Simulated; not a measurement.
# Lu4Ni8, r2SCAN with spin-orbit coupling: a self-consistent calculation at fixed positions

Program: an electronic-structure code (development build), plane waves with its own PAW datasets. The cell is a known structure type with other elements put in, at an estimated volume. It was generated, and needn't be a real material.

## Input

Lengths are in Å, energies in eV and positions fractional. Keys for the starting density, mixing and convergence are left out.

```yaml
crystal:
  lattice:
    - [4.940201, 0.0, 0.0]
    - [-2.470101, 4.278341, 0.0]
    - [0.0, 0.0, 8.209955]
  atoms:
    - { symbol: Lu, position: [0.33333, 0.66667, 0.56934] }
    - { symbol: Lu, position: [0.66666, 0.33333, 0.06934] }
    - { symbol: Lu, position: [0.33333, 0.66667, 0.93066] }
    - { symbol: Lu, position: [0.66667, 0.33334, 0.43066] }
    - { symbol: Ni, position: [0.0, 0.0, 0.5] }
    - { symbol: Ni, position: [0.0, 0.0, 0.0] }
    - { symbol: Ni, position: [0.17084, 0.34169, 0.25] }
    - { symbol: Ni, position: [0.82915, 0.17084, 0.75] }
    - { symbol: Ni, position: [0.65831, 0.82915, 0.25] }
    - { symbol: Ni, position: [0.82916, 0.65831, 0.75] }
    - { symbol: Ni, position: [0.17085, 0.82916, 0.25] }
    - { symbol: Ni, position: [0.34169, 0.17085, 0.75] }
kpoints:
  mp_grid: { grid: [4, 4, 3], shift: [0.0, 0.0, 0.0] }
magnetization:
  noncollinear: true
  spin_orbit: true
scf:
  occupations: { method: fermi_dirac }
hamiltonian:
  pseudopotentials: { kind: paw_fr }
  xc: r2scan
basis:
  ecutwfc: 500
```

## Result

- Free energy: -105631.1453 eV per cell, -8802.5954 eV per atom (its zero depends on the PAW datasets)
- Energy extrapolated to zero smearing: -105631.0226 eV per cell
- Valence electrons: 244
- k-points at the start of the run: 8
- Spin: spinor wavefunctions, with every site's spin moment under 0.01 μB

Electrons near each atom are the smooth valence density's integral over a sphere (radii in Å: Lu 1.40, Ni 1.38). The spheres may overlap, only waves up to 11 Å⁻¹ are summed, and the values aren't ionic charges.

| Atom | Electrons |
|---|---|
| Lu 1 | 22.98 |
| Lu 2 | 22.98 |
| Lu 3 | 22.98 |
| Lu 4 | 22.98 |
| Ni 5 | 17.88 |
| Ni 6 | 17.88 |
| Ni 7 | 17.92 |
| Ni 8 | 17.92 |
| Ni 9 | 17.92 |
| Ni 10 | 17.92 |
| Ni 11 | 17.92 |
| Ni 12 | 17.92 |

Long-wave Fourier components of the smooth valence density, as the integral over the cell of the density times exp(-iG·r), in electrons:

| h k l | d, Å | Re | Im |
|---|---|---|---|
| 0 1 0 | 4.278 | 3.29 | 0.00 |
| 1 0 0 | 4.278 | 3.29 | 0.00 |
| 1 -1 0 | 4.278 | 3.29 | 0.00 |
| 0 0 2 | 4.105 | -10.2 | 0.00 |
| 0 1 1 | 3.794 | -0.65 | 0.00 |
| 0 1 -1 | 3.794 | 0.65 | 0.00 |
| 1 0 1 | 3.794 | 0.65 | 0.00 |
| 1 0 -1 | 3.794 | -0.65 | 0.00 |
| 1 -1 1 | 3.794 | -0.65 | 0.00 |
| 1 -1 -1 | 3.794 | 0.65 | 0.00 |
| 0 1 2 | 2.962 | -5.86 | 0.00 |
| 0 1 -2 | 2.962 | -5.86 | 0.00 |
| 1 0 2 | 2.962 | -5.86 | 0.00 |
| 1 0 -2 | 2.962 | -5.86 | 0.00 |

This state isn't known to be the ground state.
